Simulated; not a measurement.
# Pu2O2Br2, r2SCAN with spin-orbit coupling: a self-consistent calculation at fixed positions

Program: an electronic-structure code (development build), plane waves with its own PAW datasets. The cell matches entry 9009178 of the Crystallography Open Database, at 1.027 times its volume per atom.

## Input

Lengths are in Å, energies in eV and positions fractional. Keys for the starting density, mixing and convergence are left out.

```yaml
crystal:
  lattice:
    - [4.058292, 0.0, 0.0]
    - [0.0, 4.058292, 0.0]
    - [0.0, 0.0, 7.639315]
  atoms:
    - { symbol: Pu, position: [0.0, 0.5, 0.16] }
    - { symbol: Pu, position: [0.5, 0.0, 0.84] }
    - { symbol: O, position: [0.0, 0.0, 0.0] }
    - { symbol: O, position: [0.5, 0.5, 0.0] }
    - { symbol: Br, position: [0.0, 0.5, 0.64] }
    - { symbol: Br, position: [0.5, 0.0, 0.36] }
kpoints:
  mp_grid: { grid: [5, 5, 3], shift: [0.0, 0.0, 0.5] }
magnetization:
  noncollinear: true
  spin_orbit: true
scf:
  occupations: { method: fermi_dirac, width: 0.0442 }
hamiltonian:
  pseudopotentials: { kind: paw_fr }
  xc: r2scan
basis:
  ecutwfc: 500
```

## Result

- Free energy: -36825.0151 eV per cell, -6137.5025 eV per atom (its zero depends on the PAW datasets)
- Energy extrapolated to zero smearing: -36824.9608 eV per cell
- Valence electrons: 58
- k-points at the start of the run: 12
- Spin: spinor wavefunctions, with every site's spin moment under 0.01 μB

Electrons near each atom are the smooth valence density's integral over a sphere (radii in Å: Pu 1.40, O 0.95, Br 1.40). The spheres may overlap, only waves up to 11 Å⁻¹ are summed, and the values aren't ionic charges.

| Atom | Electrons |
|---|---|
| Pu 1 | 13.15 |
| Pu 2 | 13.15 |
| O 3 | 5.74 |
| O 4 | 5.74 |
| Br 5 | 6.13 |
| Br 6 | 6.13 |

Long-wave Fourier components of the smooth valence density, as the integral over the cell of the density times exp(-iG·r), in electrons:

| h k l | d, Å | Re | Im |
|---|---|---|---|
| 0 0 1 | 7.639 | 18.6 | 0.00 |
| 0 0 2 | 3.820 | 0.50 | 0.00 |
| 0 1 1 | 3.584 | 0.00 | 9.40 |
| 0 1 -1 | 3.584 | 0.00 | -9.40 |
| 1 0 1 | 3.584 | 0.00 | -9.40 |
| 1 0 -1 | 3.584 | 0.00 | 9.40 |
| 1 1 0 | 2.870 | -10.5 | 0.00 |
| 1 -1 0 | 2.870 | -10.5 | 0.00 |
| 0 1 2 | 2.781 | 0.00 | 17.1 |
| 0 1 -2 | 2.781 | 0.00 | -17.1 |
| 1 0 2 | 2.781 | 0.00 | -17.1 |
| 1 0 -2 | 2.781 | 0.00 | 17.1 |
| 1 1 1 | 2.686 | 4.45 | 0.00 |
| 1 1 -1 | 2.686 | 4.45 | 0.00 |

This state isn't known to be the ground state. An open f shell has many self-consistent states, and a run often ends in a higher one.
